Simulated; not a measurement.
# Mn2N2, PBE +U: a self-consistent calculation at fixed positions

Program: an electronic-structure code (development build), plane waves with its own PAW datasets. The cell is a known structure type with other elements put in, at an estimated volume. It was generated, and needn't be a real material.

## Input

Lengths are in Å, energies in eV and positions fractional. Keys for the starting density, mixing and convergence are left out.

```yaml
crystal:
  lattice:
    - [4.15653767, 2.07826883, 2.07826883]
    - [2.07826883, 4.15653767, 2.07826883]
    - [2.07826883, 2.07826883, 4.15653767]
  atoms:
    - { symbol: Mn, position: [0.0, 0.0, 0.0], spin: 4.0 }
    - { symbol: Mn, position: [0.5, 0.5, 0.5], spin: 4.0 }
    - { symbol: "N", position: [0.25, 0.25, 0.25] }
    - { symbol: "N", position: [0.75, 0.75, 0.75] }
kpoints:
  mp_grid: { grid: [7, 7, 7], shift: [0.5, 0.5, 0.5] }
magnetization:
  spin_polarized: true
scf:
  occupations: { method: fermi_dirac }
hamiltonian:
  pseudopotentials: { kind: paw }
  xc: pbe
  hubbard:
    projectors: all-electron-ortho-atomic
    sites: [{ species: Mn, l: d, u_eff: 3.65 }]
basis:
  ecutwfc: 420
```

## Result

- Free energy: -8562.3783 eV per cell, -2140.5946 eV per atom (its zero depends on the PAW datasets)
- Energy extrapolated to zero smearing: -8562.3590 eV per cell
- Valence electrons: 40
- k-points at the start of the run: 44
- Spin: collinear
- Total spin moment of the cell: about 7.9 μB

Electrons near each atom are the smooth valence density's integral over a sphere (radii in Å: Mn 1.40, N 1.02). The spheres may overlap, only waves up to 11 Å⁻¹ are summed, and the values aren't ionic charges. The spin moments are the program's own, from other spheres that don't overlap.

| Atom | Electrons | Spin moment, μB |
|---|---|---|
| Mn 1 | 15.02 | 3.58 |
| Mn 2 | 15.02 | 3.58 |
| N 3 | 5.03 | -0.09 |
| N 4 | 5.03 | -0.09 |

Long-wave Fourier components of the smooth valence density, as its integral over the cell times exp(-iG·r), in electrons:

| h k l | d, Å | Re | Im |
|---|---|---|---|
| 1 0 1 | 2.400 | 12.2 | 0.00 |
| 1 1 0 | 2.400 | 12.2 | 0.00 |
| 0 1 1 | 2.400 | 12.2 | 0.00 |
| 2 2 2 | 2.400 | 12.2 | 0.00 |
| 2 1 1 | 2.078 | 20.1 | 0.00 |
| 1 1 2 | 2.078 | 20.1 | 0.00 |
| 1 2 1 | 2.078 | 20.1 | 0.00 |
| 1 0 -1 | 1.470 | 12.1 | 0.00 |
| 1 -1 0 | 1.470 | 12.1 | 0.00 |
| 0 1 -1 | 1.470 | 12.1 | 0.00 |
| 3 3 2 | 1.470 | 12.1 | 0.00 |
| 3 2 3 | 1.470 | 12.1 | 0.00 |
| 2 3 3 | 1.470 | 12.1 | 0.00 |
| 2 0 0 | 1.253 | 6.48 | 0.00 |

This state isn't known to be the ground state.
